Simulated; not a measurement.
# Sn2Ni2Li10, a composed functional: a self-consistent calculation at fixed positions

Program: an electronic-structure code (development build), plane waves with its own PAW datasets. The cell is a known structure type with other elements put in, at an estimated volume. It was generated, and needn't be a real material.

## Input

Lengths are in Å, energies in eV and positions fractional. Keys for the starting density, mixing and convergence are left out.

```yaml
crystal:
  lattice:
    - [4.186742, 0.0, 0.0]
    - [2.093371, -4.664724, 0.0]
    - [0.0, 0.0, -12.883305]
  atoms:
    - { symbol: Sn, position: [0.60948, 0.78104, 0.75] }
    - { symbol: Sn, position: [0.39052, 0.21896, 0.25] }
    - { symbol: Ni, position: [0.3254, 0.3492, 0.75] }
    - { symbol: Ni, position: [0.6746, 0.6508, 0.25] }
    - { symbol: Li, position: [0.9031, 0.1938, 0.8586] }
    - { symbol: Li, position: [0.0969, 0.8062, 0.3586] }
    - { symbol: Li, position: [0.0969, 0.8062, 0.1414] }
    - { symbol: Li, position: [0.9031, 0.1938, 0.6414] }
    - { symbol: Li, position: [0.2067, 0.5866, 0.92338] }
    - { symbol: Li, position: [0.7933, 0.4134, 0.42338] }
    - { symbol: Li, position: [0.7933, 0.4134, 0.07662] }
    - { symbol: Li, position: [0.2067, 0.5866, 0.57662] }
    - { symbol: Li, position: [0.5, 0.0, 0.0] }
    - { symbol: Li, position: [0.5, 0.0, 0.5] }
kpoints:
  mp_grid: { grid: [5, 4, 2], shift: [0.0, 0.5, 0.0] }
magnetization:
  spin_polarized: false
scf:
  occupations: { method: fermi_dirac }
  lower_state_search: "off"
hamiltonian:
  pseudopotentials: { kind: paw }
  xc: { exchange: r2scan, correlation: pbe }
basis:
  ecutwfc: 500
```

## Result

- Free energy: -25818.3261 eV per cell, -1844.1661 eV per atom (its zero depends on the PAW datasets)
- Energy extrapolated to zero smearing: -25818.2329 eV per cell
- Valence electrons: 94
- k-points at the start of the run: 20
- Spin: not polarised

Electrons near each atom are the smooth valence density's integral over a sphere (radii in Å: Sn 1.40, Ni 1.38, Li 1.40). The spheres may overlap, only waves up to 11 Å⁻¹ are summed, and the values aren't ionic charges.

| Atom | Electrons |
|---|---|
| Sn 1 | 12.16 |
| Sn 2 | 12.16 |
| Ni 3 | 17.41 |
| Ni 4 | 17.41 |
| Li 5 | 2.66 |
| Li 6 | 2.66 |
| Li 7 | 2.66 |
| Li 8 | 2.66 |
| Li 9 | 2.61 |
| Li 10 | 2.61 |
| Li 11 | 2.61 |
| Li 12 | 2.61 |
| Li 13 | 2.51 |
| Li 14 | 2.51 |

Long-wave Fourier components of the smooth valence density, as its integral over the cell times exp(-iG·r), in electrons:

| h k l | d, Å | Re | Im |
|---|---|---|---|
| 0 0 2 | 6.442 | -49.3 | 0.00 |
| 0 1 0 | 4.665 | -14.5 | 0.00 |
| 0 1 1 | 4.386 | 9.21 | 0.00 |
| 0 1 -1 | 4.386 | -9.21 | 0.00 |
| 1 0 0 | 3.820 | -23.9 | 0.00 |
| 1 1 0 | 3.820 | -23.9 | 0.00 |
| 0 1 2 | 3.778 | 13.4 | 0.00 |
| 0 1 -2 | 3.778 | 13.4 | 0.00 |
| 1 0 1 | 3.662 | 14.4 | 0.00 |
| 1 0 -1 | 3.662 | -14.4 | 0.00 |
| 1 1 1 | 3.662 | -14.4 | 0.00 |
| 1 1 -1 | 3.662 | 14.4 | 0.00 |
| 1 0 2 | 3.285 | 22.7 | 0.00 |
| 1 0 -2 | 3.285 | 22.7 | 0.00 |

This state isn't known to be the ground state.
